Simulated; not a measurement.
# AuCrS2, r2SCAN: a self-consistent calculation at fixed positions

Program: an electronic-structure code (development build), plane waves with its own PAW datasets. The cell is strained, with displaced atoms. It was generated, and needn't be a real material.

## Input

Lengths are in Å, energies in eV and positions fractional. Keys for the starting density, mixing and convergence are left out.

```yaml
crystal:
  lattice:
    - [1.783577, 3.056166, 0.002675]
    - [-1.77118, 3.049008, -0.002897]
    - [-1.763865, 1.013684, 7.228617]
  atoms:
    - { symbol: Au, position: [0.796649, 0.355246, 0.513632] }
    - { symbol: Cr, position: [0.266236, 0.329538, 0.998401] }
    - { symbol: S, position: [0.935489, 0.074963, 0.81358] }
    - { symbol: S, position: [0.756701, 0.548404, 0.176693] }
kpoints:
  mp_grid: { grid: [6, 6, 3], shift: [0.0, 0.5, 0.0] }
magnetization:
  spin_polarized: true
scf:
  occupations: { method: fermi_dirac }
hamiltonian:
  pseudopotentials: { kind: paw }
  xc: r2scan
basis:
  ecutwfc: 500
```

## Result

- Free energy: -18360.1818 eV per cell, -4590.0455 eV per atom (its zero depends on the PAW datasets)
- Energy extrapolated to zero smearing: -18360.1805 eV per cell
- Valence electrons: 45
- k-points at the start of the run: 54
- Spin: collinear
- Total spin moment of the cell: about 3.0 μB

Electrons near each atom are the smooth valence density's integral over a sphere (radii in Å: Au 1.40, Cr 1.40, S 1.32). The spheres may overlap, only waves up to 11 Å⁻¹ are summed, and the values aren't ionic charges. The spin moments are the program's own, from other spheres that don't overlap.

| Atom | Electrons | Spin moment, μB |
|---|---|---|
| Au 1 | 17.91 | -0.01 |
| Cr 2 | 13.43 | 2.59 |
| S 3 | 5.65 | -0.04 |
| S 4 | 5.51 | -0.04 |

Long-wave Fourier components of the smooth valence density, as its integral over the cell times exp(-iG·r), in electrons:

| h k l | d, Å | Re | Im |
|---|---|---|---|
| 0 0 1 | 7.231 | -0.11 | 1.75 |
| 0 0 2 | 3.616 | 19.3 | -2.40 |
| 1 0 0 | 3.048 | 5.07 | 5.70 |
| 0 1 1 | 3.035 | 5.20 | 4.71 |
| 1 1 0 | 3.023 | 0.80 | -6.95 |
| 1 0 -1 | 2.958 | -3.79 | -21.0 |
| 0 1 0 | 2.953 | -11.6 | -17.6 |
| 1 1 1 | 2.938 | -14.8 | 17.0 |
| 1 0 1 | 2.680 | -2.74 | -15.4 |
| 0 1 2 | 2.666 | -10.6 | -11.4 |
| 1 1 -1 | 2.660 | -11.7 | 9.39 |
| 0 1 -1 | 2.507 | -0.06 | -1.97 |
| 1 0 -2 | 2.507 | -1.90 | -1.09 |
| 1 1 2 | 2.497 | -4.80 | -1.47 |

This state isn't known to be the ground state.
